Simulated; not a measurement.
# Ag6Bi6Te11Se, a composed functional: a self-consistent calculation at fixed positions

Program: an electronic-structure code (development build), plane waves with its own PAW datasets. The cell is a crystal's, with a point defect. It was generated, and needn't be a real material.

## Input

Lengths are in Å, energies in eV and positions fractional. Keys for the starting density, mixing and convergence are left out.

```yaml
crystal:
  lattice:
    - [6.673575, 3.874148, -0.009164]
    - [-2.212284, 3.852947, 0.009306]
    - [-0.042889, 0.025144, 20.643743]
  atoms:
    - { symbol: Ag, position: [0.99752, 0.007555, 0.487717] }
    - { symbol: Ag, position: [0.531599, 0.51998, 0.492951] }
    - { symbol: Ag, position: [0.151705, 0.469873, 0.663213] }
    - { symbol: Ag, position: [0.666769, 0.016908, 0.672944] }
    - { symbol: Ag, position: [0.339949, 0.956297, 0.334797] }
    - { symbol: Ag, position: [0.808767, 0.497984, 0.329936] }
    - { symbol: Bi, position: [0.001354, 0.966941, 0.994098] }
    - { symbol: Bi, position: [0.517633, 0.481063, 0.998471] }
    - { symbol: Bi, position: [0.143459, 0.467442, 0.16679] }
    - { symbol: Bi, position: [0.661334, 0.955969, 0.162893] }
    - { symbol: Bi, position: [0.354609, 0.945951, 0.839156] }
    - { symbol: Bi, position: [0.821143, 0.453667, 0.829475] }
    - { symbol: Te, position: [0.973838, 0.980631, 0.240655] }
    - { symbol: Te, position: [0.517747, 0.488571, 0.258397] }
    - { symbol: Te, position: [0.981354, 0.989323, 0.763691] }
    - { symbol: Te, position: [0.494718, 0.489187, 0.755437] }
    - { symbol: Se, position: [0.16258, 0.528161, 0.416572] }
    - { symbol: Te, position: [0.668575, 0.998956, 0.422807] }
    - { symbol: Te, position: [0.348209, 0.017081, 0.574534] }
    - { symbol: Te, position: [0.829537, 0.52845, 0.584602] }
    - { symbol: Te, position: [0.178692, 0.46656, 0.921746] }
    - { symbol: Te, position: [0.653602, 0.983752, 0.921181] }
    - { symbol: Te, position: [0.321865, 0.981352, 0.076765] }
    - { symbol: Te, position: [0.818794, 0.523137, 0.081971] }
kpoints:
  mp_grid: { grid: [3, 4, 1], shift: [0.5, 0.0, 0.5] }
magnetization:
  spin_polarized: false
scf:
  occupations: { method: fermi_dirac }
  lower_state_search: "off"
hamiltonian:
  pseudopotentials: { kind: paw }
  xc: { exchange: { slater: 0.68, rpbe: 0.32 }, correlation: lda }
basis:
  ecutwfc: 420
```

## Result

- Free energy: -199749.4331 eV per cell, -8322.8930 eV per atom (its zero depends on the PAW datasets)
- Energy extrapolated to zero smearing: -199749.2113 eV per cell
- Valence electrons: 396
- k-points at the start of the run: 7
- Spin: not polarised

Electrons near each atom are the smooth valence density's integral over a sphere (radii in Å: Ag 1.40, Bi 1.40, Te 1.40, Se 1.40). The spheres may overlap, only waves up to 11 Å⁻¹ are summed, and the values aren't ionic charges.

| Atom | Electrons |
|---|---|
| Ag 1 | 17.83 |
| Ag 2 | 17.92 |
| Ag 3 | 17.84 |
| Ag 4 | 17.88 |
| Ag 5 | 17.84 |
| Ag 6 | 17.93 |
| Bi 7 | 12.85 |
| Bi 8 | 12.89 |
| Bi 9 | 12.78 |
| Bi 10 | 12.84 |
| Bi 11 | 12.85 |
| Bi 12 | 12.86 |
| Te 13 | 14.11 |
| Te 14 | 14.08 |
| Te 15 | 14.13 |
| Te 16 | 14.11 |
| Se 17 | 14.73 |
| Te 18 | 14.02 |
| Te 19 | 13.92 |
| Te 20 | 13.96 |
| Te 21 | 14.18 |
| Te 22 | 14.25 |
| Te 23 | 14.16 |
| Te 24 | 14.23 |

Long-wave Fourier components of the smooth valence density, as the integral over the cell of the density times exp(-iG·r), in electrons:

| h k l | d, Å | Re | Im |
|---|---|---|---|
| 0 0 1 | 20.644 | -13.2 | -1.82 |
| 0 0 2 | 10.322 | 5.32 | 9.37 |
| 1 0 0 | 7.716 | -5.56 | 14.8 |
| 1 0 -1 | 7.234 | -1.09 | -1.53 |
| 1 0 1 | 7.222 | 2.05 | -4.63 |
| 0 0 3 | 6.881 | 5.23 | -5.66 |
| 1 0 -2 | 6.187 | -4.05 | 0.73 |
| 1 0 2 | 6.173 | 1.16 | -14.2 |
| 0 0 4 | 5.161 | 6.48 | 4.91 |
| 1 0 -3 | 5.142 | -6.67 | -0.71 |
| 1 0 3 | 5.130 | -4.03 | -5.80 |
| 0 1 0 | 4.443 | -1.29 | 8.61 |
| 0 1 1 | 4.347 | 14.4 | 1.55 |
| 0 1 -1 | 4.340 | -7.70 | -1.86 |

This state isn't known to be the ground state.
